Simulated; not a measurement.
# Ce4Ir4F4, PBE: a self-consistent calculation at fixed positions

Program: an electronic-structure code (development build), plane waves with its own PAW datasets. The cell is a known structure type with other elements put in, then strained and with its atoms displaced. It was generated, and needn't be a real material.

## Input

Lengths are in Å, energies in eV and positions fractional. Keys for the starting density, mixing and convergence are left out.

```yaml
crystal:
  lattice:
    - [6.732811, 0.065684, -0.07464]
    - [0.040903, 4.22236, 0.059801]
    - [-0.079087, 0.101753, 7.385151]
  atoms:
    - { symbol: Ce, position: [0.009459, 0.239931, 0.697556] }
    - { symbol: Ce, position: [0.49357, 0.744534, 0.197711] }
    - { symbol: Ce, position: [0.502448, 0.249159, 0.797804] }
    - { symbol: Ce, position: [0.992392, 0.744913, 0.296196] }
    - { symbol: Ir, position: [0.306488, 0.242776, 0.411957] }
    - { symbol: Ir, position: [0.191054, 0.732166, 0.923746] }
    - { symbol: Ir, position: [0.799999, 0.257213, 0.083151] }
    - { symbol: Ir, position: [0.683201, 0.734114, 0.579432] }
    - { symbol: F, position: [0.209226, 0.242827, 0.088859] }
    - { symbol: F, position: [0.311129, 0.733872, 0.591936] }
    - { symbol: F, position: [0.685349, 0.253081, 0.407711] }
    - { symbol: F, position: [0.813784, 0.752823, 0.911143] }
kpoints:
  mp_grid: { grid: [3, 4, 3], shift: [0.0, 0.5, 0.5] }
magnetization:
  spin_polarized: false
scf:
  occupations: { method: gaussian, width: 0.0243 }
  lower_state_search: "off"
hamiltonian:
  pseudopotentials: { kind: paw }
  xc: pbe
basis:
  ecutwfc: 420
```

## Result

- Free energy: -77276.3741 eV per cell, -6439.6978 eV per atom (its zero depends on the PAW datasets)
- Energy extrapolated to zero smearing: -77276.3741 eV per cell
- Valence electrons: 144
- k-points at the start of the run: 18
- Spin: not polarised

Electrons near each atom are the smooth valence density's integral over a sphere (radii in Å: Ce 1.40, Ir 1.40, F 0.96). The spheres may overlap, only waves up to 11 Å⁻¹ are summed, and the values aren't ionic charges.

| Atom | Electrons |
|---|---|
| Ce 1 | 9.38 |
| Ce 2 | 9.43 |
| Ce 3 | 9.41 |
| Ce 4 | 9.40 |
| Ir 5 | 15.90 |
| Ir 6 | 15.92 |
| Ir 7 | 15.92 |
| Ir 8 | 15.88 |
| F 9 | 6.65 |
| F 10 | 6.64 |
| F 11 | 6.64 |
| F 12 | 6.64 |

Long-wave Fourier components of the smooth valence density, as its integral over the cell times exp(-iG·r), in electrons:

| h k l | d, Å | Re | Im |
|---|---|---|---|
| 0 0 1 | 7.382 | 0.62 | -1.35 |
| 1 0 0 | 6.731 | -2.14 | -0.80 |
| 1 0 -1 | 5.029 | 14.7 | -0.68 |
| 1 0 1 | 4.919 | 14.9 | 0.03 |
| 0 1 0 | 4.221 | -3.06 | -0.12 |
| 0 1 1 | 3.709 | -12.7 | -0.41 |
| 0 0 2 | 3.691 | 14.3 | -0.59 |
| 0 1 -1 | 3.620 | 12.4 | 1.08 |
| 1 1 0 | 3.608 | 0.20 | 0.26 |
| 1 -1 0 | 3.544 | 0.62 | -1.43 |
| 2 0 0 | 3.365 | -28.6 | -0.73 |
| 1 0 -2 | 3.267 | -15.5 | -1.03 |
| 1 1 1 | 3.257 | 16.8 | 3.76 |
| 1 -1 -1 | 3.240 | -16.4 | -0.90 |

This state isn't known to be the ground state.
